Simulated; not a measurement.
# Cs4F8O2Te2, PBE: a self-consistent calculation at fixed positions

Program: an electronic-structure code (development build), plane waves with its own PAW datasets. The cell is a slab in vacuum. It was generated, and needn't be a real material.

## Input

Lengths are in Å, energies in eV and positions fractional. Keys for the starting density, mixing and convergence are left out.

```yaml
crystal:
  lattice:
    - [7.187812, 0.0, 0.0]
    - [0.198692, -8.290626, 0.0]
    - [0.0, 0.0, 22.23623515]
  atoms:
    - { symbol: Cs, position: [0.74116, 0.925239, 0.4108981] }
    - { symbol: Cs, position: [0.253769, 0.147934, 0.37427233] }
    - { symbol: F, position: [0.93899, 0.444141, 0.56698537] }
    - { symbol: F, position: [0.440628, 0.94168, 0.50095172] }
    - { symbol: F, position: [0.041171, 0.07648, 0.62370786] }
    - { symbol: F, position: [0.547922, 0.311156, 0.44202935] }
    - { symbol: F, position: [0.041813, 0.936359, 0.50250088] }
    - { symbol: F, position: [0.543792, 0.448153, 0.56456186] }
    - { symbol: F, position: [0.948289, 0.306483, 0.44091576] }
    - { symbol: F, position: [0.439435, 0.085662, 0.62572767] }
    - { symbol: Cs, position: [0.738719, 0.782445, 0.60170964] }
    - { symbol: Cs, position: [0.2459, 0.601453, 0.46699] }
    - { symbol: O, position: [0.751911, 0.574359, 0.47063048] }
    - { symbol: O, position: [0.241198, 0.804839, 0.59733912] }
    - { symbol: Te, position: [0.734217, 0.370193, 0.50264194] }
    - { symbol: Te, position: [0.242023, 0.011077, 0.56190821] }
kpoints:
  mp_grid: { grid: [3, 2, 1], shift: [0.0, 0.5, 0.0] }
magnetization:
  spin_polarized: false
scf:
  occupations: { method: fermi_dirac }
hamiltonian:
  pseudopotentials: { kind: paw }
  xc: pbe
basis:
  ecutwfc: 420
efield:
  axis: 3
  dipole_correction: true
```

## Result

- Free energy: -44249.3979 eV per cell, -2765.5874 eV per atom (its zero depends on the PAW datasets)
- Energy extrapolated to zero smearing: -44249.3308 eV per cell
- Valence electrons: 136
- k-points at the start of the run: 3
- Spin: not polarised

Electrons near each atom are the smooth valence density's integral over a sphere (radii in Å: Cs 1.40, F 0.96, O 0.95, Te 1.40). The spheres may overlap, only waves up to 11 Å⁻¹ are summed, and the values aren't ionic charges.

| Atom | Electrons |
|---|---|
| Cs 1 | 6.67 |
| Cs 2 | 6.67 |
| F 3 | 6.64 |
| F 4 | 6.72 |
| F 5 | 6.65 |
| F 6 | 6.74 |
| F 7 | 6.71 |
| F 8 | 6.67 |
| F 9 | 6.69 |
| F 10 | 6.64 |
| Cs 11 | 6.67 |
| Cs 12 | 6.67 |
| O 13 | 5.68 |
| O 14 | 5.58 |
| Te 15 | 14.49 |
| Te 16 | 14.40 |

Long-wave Fourier components of the smooth valence density, as its integral over the cell times exp(-iG·r), in electrons:

| h k l | d, Å | Re | Im |
|---|---|---|---|
| 0 0 1 | 22.236 | -120 | 12.2 |
| 0 0 2 | 11.118 | 80.4 | -19.1 |
| 0 1 0 | 8.291 | 14.5 | -13.2 |
| 0 1 1 | 7.768 | -14.3 | 19.4 |
| 0 1 -1 | 7.768 | -2.54 | 3.06 |
| 0 0 3 | 7.412 | -35.4 | 17.5 |
| 1 0 0 | 7.186 | -0.86 | 0.07 |
| 1 0 1 | 6.838 | 6.44 | -1.89 |
| 1 0 -1 | 6.838 | -4.83 | -3.03 |
| 0 1 2 | 6.646 | 3.69 | -19.6 |
| 0 1 -2 | 6.646 | -14.9 | 6.54 |
| 1 0 2 | 6.035 | -11.7 | 6.91 |
| 1 0 -2 | 6.035 | 10.2 | 8.87 |
| 0 0 4 | 5.559 | 2.11 | -8.14 |

This state isn't known to be the ground state.
